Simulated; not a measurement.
# O3AgN, r2SCAN: a self-consistent calculation at fixed positions

Program: an electronic-structure code (development build), plane waves with its own PAW datasets. The cell is strained, with displaced atoms. It was generated, and needn't be a real material.

## Input

Lengths are in Å, energies in eV and positions fractional. Keys for the starting density, mixing and convergence are left out.

```yaml
crystal:
  lattice:
    - [2.80087, 1.403448, 2.789637]
    - [-2.619894, 1.330855, 2.661973]
    - [0.02762, -2.982712, 2.857472]
  atoms:
    - { symbol: O, position: [0.60218, 0.098421, 0.532016] }
    - { symbol: O, position: [0.528514, 0.58148, 0.167771] }
    - { symbol: O, position: [0.147838, 0.581026, 0.585582] }
    - { symbol: Ag, position: [0.018476, 0.993314, 0.98339] }
    - { symbol: "N", position: [0.418265, 0.397345, 0.433887] }
kpoints:
  mp_grid: { grid: [5, 5, 5], shift: [0.5, 0.5, 0.0] }
magnetization:
  spin_polarized: false
scf:
  occupations: { method: fermi_dirac }
  lower_state_search: "off"
hamiltonian:
  pseudopotentials: { kind: paw }
  xc: r2scan
basis:
  ecutwfc: 500
```

## Result

- Free energy: -9686.6875 eV per cell, -1937.3375 eV per atom (its zero depends on the PAW datasets)
- Energy extrapolated to zero smearing: -9686.6875 eV per cell
- Valence electrons: 42
- k-points at the start of the run: 63
- Spin: not polarised

Electrons near each atom are the smooth valence density's integral over a sphere (radii in Å: O 0.95, Ag 1.40, N 1.02). The spheres may overlap, only waves up to 11 Å⁻¹ are summed, and the values aren't ionic charges.

| Atom | Electrons |
|---|---|
| O 1 | 5.72 |
| O 2 | 6.06 |
| O 3 | 5.73 |
| Ag 4 | 17.74 |
| N 5 | 6.19 |

Long-wave Fourier components of the smooth valence density, as its integral over the cell times exp(-iG·r), in electrons:

| h k l | d, Å | Re | Im |
|---|---|---|---|
| 1 0 0 | 4.079 | 5.72 | -3.63 |
| 0 0 1 | 3.947 | 4.73 | -0.64 |
| 0 1 0 | 3.860 | 7.18 | 0.51 |
| 1 0 1 | 3.178 | 16.1 | 7.72 |
| 0 1 1 | 3.081 | 13.4 | 8.30 |
| 1 1 0 | 2.911 | 15.0 | 7.19 |
| 1 1 1 | 2.763 | 10.1 | -14.4 |
| 1 -1 0 | 2.707 | 10.1 | 0.91 |
| 1 0 -1 | 2.586 | 10.8 | -5.37 |
| 0 1 -1 | 2.522 | 10.3 | -0.41 |
| 1 -1 -1 | 2.236 | 15.1 | 2.97 |
| 1 -1 1 | 2.229 | 15.6 | -6.95 |
| 1 1 -1 | 2.070 | 13.7 | -6.83 |
| 2 0 0 | 2.039 | 12.4 | -7.32 |

This state isn't known to be the ground state.
